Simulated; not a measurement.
# CdNa4P2, revPBE: a self-consistent calculation at fixed positions

Program: an electronic-structure code (development build), plane waves with its own PAW datasets. The cell is strained, with displaced atoms. It was generated, and needn't be a real material.

## Input

Lengths are in Å, energies in eV and positions fractional. Keys for the starting density, mixing and convergence are left out.

```yaml
crystal:
  lattice:
    - [2.988054, 4.916748, 0.086337]
    - [-2.951343, 4.895553, 0.036486]
    - [-2.884651, 1.737057, 9.160275]
  atoms:
    - { symbol: Cd, position: [0.0034, 0.993868, 0.999869] }
    - { symbol: Na, position: [0.390309, 0.210112, 0.174648] }
    - { symbol: Na, position: [0.606673, 0.783218, 0.821619] }
    - { symbol: P, position: [0.085186, 0.825963, 0.260418] }
    - { symbol: P, position: [0.915865, 0.178783, 0.732618] }
    - { symbol: Na, position: [0.208396, 0.587552, 0.62398] }
    - { symbol: Na, position: [0.788598, 0.420173, 0.378279] }
kpoints:
  mp_grid: { grid: [4, 4, 2], shift: [0.0, 0.0, 0.5] }
magnetization:
  spin_polarized: false
scf:
  occupations: { method: fermi_dirac }
  lower_state_search: "off"
hamiltonian:
  pseudopotentials: { kind: paw }
  xc: revpbe
basis:
  ecutwfc: 420
```

## Result

- Free energy: -15731.2798 eV per cell, -2247.3257 eV per atom (its zero depends on the PAW datasets)
- Energy extrapolated to zero smearing: -15731.2753 eV per cell
- Valence electrons: 66
- k-points at the start of the run: 16
- Spin: not polarised

Electrons near each atom are the smooth valence density's integral over a sphere (radii in Å: Cd 1.40, Na 1.40, P 1.39). The spheres may overlap, only waves up to 11 Å⁻¹ are summed, and the values aren't ionic charges.

| Atom | Electrons |
|---|---|
| Cd 1 | 18.84 |
| Na 2 | 8.12 |
| Na 3 | 8.12 |
| P 4 | 4.27 |
| P 5 | 4.23 |
| Na 6 | 8.11 |
| Na 7 | 8.11 |

Long-wave Fourier components of the smooth valence density, as its integral over the cell times exp(-iG·r), in electrons:

| h k l | d, Å | Re | Im |
|---|---|---|---|
| 0 0 1 | 9.162 | 13.5 | 0.18 |
| 1 0 0 | 5.035 | 15.4 | -0.47 |
| 0 1 1 | 4.979 | 15.6 | 0.20 |
| 1 1 0 | 4.808 | 14.9 | -0.25 |
| 0 1 0 | 4.755 | 10.2 | 0.98 |
| 1 0 -1 | 4.736 | 10.1 | -0.67 |
| 1 1 1 | 4.656 | 9.79 | 0.72 |
| 0 0 2 | 4.581 | 0.73 | -0.51 |
| 1 0 1 | 4.148 | 6.26 | -0.66 |
| 0 1 2 | 4.074 | 5.84 | -0.34 |
| 1 1 -1 | 3.946 | 5.91 | 0.10 |
| 0 1 -1 | 3.728 | 38.0 | 0.65 |
| 1 1 2 | 3.705 | 37.9 | 0.50 |
| 1 0 -2 | 3.687 | 37.9 | 0.02 |

This state isn't known to be the ground state.
